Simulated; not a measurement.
# Ta2S4Sn2, BLYP: a self-consistent calculation at fixed positions

Program: an electronic-structure code (development build), plane waves with its own PAW datasets. The cell is strained, with displaced atoms. It was generated, and needn't be a real material.

## Input

Lengths are in Å, energies in eV and positions fractional. Keys for the starting density, mixing and convergence are left out.

```yaml
crystal:
  lattice:
    - [1.644976, 2.828824, -0.084834]
    - [-1.635536, 2.823374, -0.169041]
    - [0.444272, -0.773319, 17.98521]
  atoms:
    - { symbol: Ta, position: [0.377573, 0.466612, 0.249457] }
    - { symbol: Ta, position: [0.699292, 0.746745, 0.754616] }
    - { symbol: S, position: [0.088742, 0.955757, 0.154429] }
    - { symbol: S, position: [0.982086, 0.97717, 0.674721] }
    - { symbol: S, position: [0.942642, 0.050596, 0.336146] }
    - { symbol: S, position: [0.031019, 0.000591, 0.838512] }
    - { symbol: Sn, position: [0.93603, 0.957321, 0.009272] }
    - { symbol: Sn, position: [0.00815, 0.931642, 0.511477] }
kpoints:
  mp_grid: { grid: [6, 6, 1], shift: [0.0, 0.0, 0.5] }
magnetization:
  spin_polarized: false
scf:
  occupations: { method: fermi_dirac }
  lower_state_search: "off"
hamiltonian:
  pseudopotentials: { kind: paw }
  xc: blyp
basis:
  ecutwfc: 420
```

## Result

- Free energy: -35622.4801 eV per cell, -4452.8100 eV per atom (its zero depends on the PAW datasets)
- Energy extrapolated to zero smearing: -35622.4237 eV per cell
- Valence electrons: 78
- k-points at the start of the run: 20
- Spin: not polarised

Electrons near each atom are the smooth valence density's integral over a sphere (radii in Å: Ta 1.40, S 1.32, Sn 1.40). The spheres may overlap, only waves up to 11 Å⁻¹ are summed, and the values aren't ionic charges.

| Atom | Electrons |
|---|---|
| Ta 1 | 11.53 |
| Ta 2 | 11.88 |
| S 3 | 5.57 |
| S 4 | 5.81 |
| S 5 | 5.66 |
| S 6 | 5.73 |
| Sn 7 | 12.17 |
| Sn 8 | 12.12 |

Long-wave Fourier components of the smooth valence density, as the integral over the cell of the density times exp(-iG·r), in electrons:

| h k l | d, Å | Re | Im |
|---|---|---|---|
| 0 0 1 | 17.915 | 1.14 | 0.53 |
| 0 0 2 | 8.957 | -8.22 | -2.54 |
| 0 0 3 | 5.972 | -0.87 | -1.14 |
| 0 0 4 | 4.479 | 29.8 | -6.39 |
| 0 0 5 | 3.583 | -0.66 | 1.45 |
| 0 0 6 | 2.986 | 12.4 | -5.62 |
| 1 0 0 | 2.841 | 17.6 | 3.63 |
| 0 1 -1 | 2.829 | 8.63 | -6.62 |
| 0 1 0 | 2.825 | 17.6 | 10.4 |
| 1 1 -1 | 2.822 | -7.54 | 9.84 |
| 1 1 0 | 2.818 | 20.1 | 10.2 |
| 1 0 -1 | 2.807 | 9.49 | -1.10 |
| 1 0 1 | 2.806 | -10.5 | 5.14 |
| 0 1 -2 | 2.765 | 13.8 | 1.84 |

This state isn't known to be the ground state.
